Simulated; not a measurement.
# Mn2Ag2, r2SCAN0: a self-consistent calculation at fixed positions

Program: an electronic-structure code (development build), plane waves with its own PAW datasets. The cell is a known structure type with other elements put in, at an estimated volume. It was generated, and needn't be a real material.

## Input

Lengths are in Å, energies in eV and positions fractional. Keys for the starting density, mixing and convergence are left out.

```yaml
crystal:
  lattice:
    - [2.989668, 0.0, 0.0]
    - [-1.494834, 2.589142, 0.0]
    - [-1.494834, 0.863047, 9.004162]
  atoms:
    - { symbol: Mn, position: [0.37457, 0.62543, 0.12371], spin: -4.5 }
    - { symbol: Mn, position: [0.62543, 0.37457, 0.87629], spin: 4.5 }
    - { symbol: Ag, position: [0.8782, 0.1218, 0.6346] }
    - { symbol: Ag, position: [0.1218, 0.8782, 0.3654] }
kpoints:
  mp_grid: { grid: [4, 4, 1], shift: [0, 0, 0] }
magnetization:
  spin_polarized: true
scf:
  occupations: { method: fermi_dirac }
hamiltonian:
  pseudopotentials: { kind: paw }
  xc: r2scan0
basis:
  ecutwfc: 500
```

## Result

The hybrid ran on the mesh above. Its free energy and density were then corrected to a 7×7×2 mesh, by adding the change that an r2SCAN run showed between the two meshes.

- Free energy: -23011.9082 eV per cell, -5752.9770 eV per atom (its zero depends on the PAW datasets)
- Valence electrons: 68
- Spin: collinear
- Total spin moment of the cell: about -0.1 μB

Electrons near each atom are the smooth valence density's integral over a sphere (radii in Å: Mn 1.40, Ag 1.40). The spheres may overlap, only waves up to 11 Å⁻¹ are summed, and the values aren't ionic charges. The spin moments are the program's own, from other spheres that don't overlap.

| Atom | Electrons | Spin moment, μB |
|---|---|---|
| Mn 1 | 14.02 | -4.43 |
| Mn 2 | 14.03 | 4.38 |
| Ag 3 | 18.14 | 0.01 |
| Ag 4 | 18.14 | -0.03 |

Long-wave Fourier components of the smooth valence density, as its integral over the cell times exp(-iG·r), in electrons:

| h k l | d, Å | Re | Im |
|---|---|---|---|
| 0 0 1 | 9.004 | -3.63 | 0.00 |
| 0 0 2 | 4.502 | -3.37 | 0.02 |
| 0 0 3 | 3.001 | 6.77 | 0.01 |
| 0 1 0 | 2.577 | 2.96 | 0.01 |
| 1 0 0 | 2.577 | 2.97 | 0.01 |
| 1 -1 -1 | 2.577 | 2.93 | 0.00 |
| 0 1 1 | 2.543 | 0.77 | 0.00 |
| 1 0 -1 | 2.543 | 0.77 | 0.01 |
| 1 -1 0 | 2.543 | 0.77 | 0.01 |
| 0 1 -1 | 2.417 | -38.6 | 0.01 |
| 1 0 1 | 2.417 | -38.6 | -0.01 |
| 1 -1 -2 | 2.417 | -38.6 | 0.00 |
| 0 1 2 | 2.335 | -3.68 | 0.01 |
| 1 0 -2 | 2.335 | -3.70 | 0.01 |

This state isn't known to be the ground state.
